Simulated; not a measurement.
# ScAg3, r2SCAN: a self-consistent calculation at fixed positions

Program: an electronic-structure code (development build), plane waves with its own PAW datasets. The cell is a known structure type with other elements put in, at an estimated volume. It was generated, and needn't be a real material.

## Input

Lengths are in Å, energies in eV and positions fractional. Keys for the starting density, mixing and convergence are left out.

```yaml
crystal:
  lattice:
    - [4.323673, 0.0, 0.0]
    - [0.0, 4.323673, 0.0]
    - [0.0, 0.0, 4.323673]
  atoms:
    - { symbol: Sc, position: [0.0, 0.0, 0.0] }
    - { symbol: Ag, position: [0.0, 0.5, 0.5] }
    - { symbol: Ag, position: [0.5, 0.0, 0.5] }
    - { symbol: Ag, position: [0.5, 0.5, 0.0] }
kpoints:
  mp_grid: { grid: [4, 4, 4], shift: [0.0, 0.0, 0.0] }
magnetization:
  spin_polarized: false
scf:
  occupations: { method: fermi_dirac }
  lower_state_search: "off"
hamiltonian:
  pseudopotentials: { kind: paw }
  xc: r2scan
basis:
  ecutwfc: 500
```

## Result

- Free energy: -24952.6416 eV per cell, -6238.1604 eV per atom (its zero depends on the PAW datasets)
- Energy extrapolated to zero smearing: -24952.5971 eV per cell
- Valence electrons: 68
- k-points at the start of the run: 10
- Spin: not polarised

Electrons near each atom are the smooth valence density's integral over a sphere (radii in Å: Sc 1.40, Ag 1.40). The spheres may overlap, only waves up to 11 Å⁻¹ are summed, and the values aren't ionic charges.

| Atom | Electrons |
|---|---|
| Sc 1 | 9.27 |
| Ag 2 | 18.05 |
| Ag 3 | 18.05 |
| Ag 4 | 18.05 |

Long-wave Fourier components of the smooth valence density, as its integral over the cell times exp(-iG·r), in electrons:

| h k l | d, Å | Re | Im |
|---|---|---|---|
| 0 0 1 | 4.324 | -7.48 | 0.00 |
| 0 1 0 | 4.324 | -7.48 | 0.00 |
| 1 0 0 | 4.324 | -7.48 | 0.00 |
| 0 1 1 | 3.057 | -6.52 | 0.00 |
| 0 1 -1 | 3.057 | -6.52 | 0.00 |
| 1 0 1 | 3.057 | -6.52 | 0.00 |
| 1 0 -1 | 3.057 | -6.52 | 0.00 |
| 1 1 0 | 3.057 | -6.52 | 0.00 |
| 1 -1 0 | 3.057 | -6.52 | 0.00 |
| 1 1 1 | 2.496 | 37.6 | 0.00 |
| 1 1 -1 | 2.496 | 37.6 | 0.00 |
| 1 -1 1 | 2.496 | 37.6 | 0.00 |
| 1 -1 -1 | 2.496 | 37.6 | 0.00 |
| 0 0 2 | 2.162 | 32.2 | 0.00 |

This state isn't known to be the ground state.
